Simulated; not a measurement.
# Rb4W2Ti4, PBE with spin-orbit coupling: a self-consistent calculation at fixed positions

Program: an electronic-structure code (development build), plane waves with its own PAW datasets. The cell is a known structure type with other elements put in, then strained and with its atoms displaced. It was generated, and needn't be a real material.

## Input

Lengths are in Å, energies in eV and positions fractional. Keys for the starting density, mixing and convergence are left out.

```yaml
crystal:
  lattice:
    - [-0.012771, 0.021833, 6.596487]
    - [6.624457, -3.368216, 3.273668]
    - [6.87161, 3.807612, -3.299375]
  atoms:
    - { symbol: Rb, position: [0.331065, 0.029802, 0.679794] }
    - { symbol: Rb, position: [0.642872, 0.980789, 0.301363] }
    - { symbol: Rb, position: [0.164766, 0.681733, 0.024155] }
    - { symbol: Rb, position: [0.869471, 0.278683, 0.99046] }
    - { symbol: W, position: [0.228769, 0.501226, 0.502581] }
    - { symbol: W, position: [0.741777, 0.500116, 0.502163] }
    - { symbol: Ti, position: [0.317817, 0.781264, 0.421053] }
    - { symbol: Ti, position: [0.692561, 0.197782, 0.554751] }
    - { symbol: Ti, position: [0.17754, 0.430299, 0.797411] }
    - { symbol: Ti, position: [0.81941, 0.561754, 0.209872] }
kpoints:
  mp_grid: { grid: [4, 3, 3], shift: [0.0, 0.0, 0.5] }
magnetization:
  noncollinear: true
  spin_orbit: true
scf:
  occupations: { method: fermi_dirac }
hamiltonian:
  pseudopotentials: { kind: paw_fr }
  xc: pbe
basis:
  ecutwfc: 420
```

## Result

- Free energy: -43874.4774 eV per cell, -4387.4477 eV per atom (its zero depends on the PAW datasets)
- Energy extrapolated to zero smearing: -43874.2391 eV per cell
- Valence electrons: 112
- k-points at the start of the run: 19
- Spin: spinor wavefunctions, with every site's spin moment under 0.01 μB

Electrons near each atom are the smooth valence density's integral over a sphere (radii in Å: Rb 1.40, W 1.40, Ti 1.40). The spheres may overlap, only waves up to 11 Å⁻¹ are summed, and the values aren't ionic charges.

| Atom | Electrons |
|---|---|
| Rb 1 | 7.52 |
| Rb 2 | 7.53 |
| Rb 3 | 7.51 |
| Rb 4 | 7.51 |
| W 5 | 12.42 |
| W 6 | 12.51 |
| Ti 7 | 10.98 |
| Ti 8 | 10.77 |
| Ti 9 | 10.80 |
| Ti 10 | 10.78 |

Long-wave Fourier components of the smooth valence density, as its integral over the cell times exp(-iG·r), in electrons:

| h k l | d, Å | Re | Im |
|---|---|---|---|
| 0 1 1 | 6.737 | 24.7 | -0.31 |
| 0 0 1 | 6.519 | -28.9 | -2.22 |
| 0 1 0 | 6.176 | -27.9 | -1.02 |
| 1 0 -1 | 5.934 | 0.06 | -3.00 |
| 1 1 0 | 5.915 | -1.46 | -0.41 |
| 1 0 0 | 4.876 | 2.29 | -0.99 |
| 1 1 -1 | 4.843 | 0.61 | 1.42 |
| 1 1 1 | 4.029 | -13.0 | -1.07 |
| 1 0 -2 | 4.023 | -10.7 | 1.77 |
| 0 1 2 | 3.925 | -20.8 | -2.55 |
| 1 -1 -1 | 3.875 | 14.5 | -0.86 |
| 1 2 0 | 3.848 | 11.8 | 0.82 |
| 1 -1 -2 | 3.720 | 0.14 | 3.68 |
| 1 2 1 | 3.705 | 0.25 | -1.36 |

A later search on this cell and these settings reached a state 4.1 meV per atom lower, so the state above isn't the ground state.
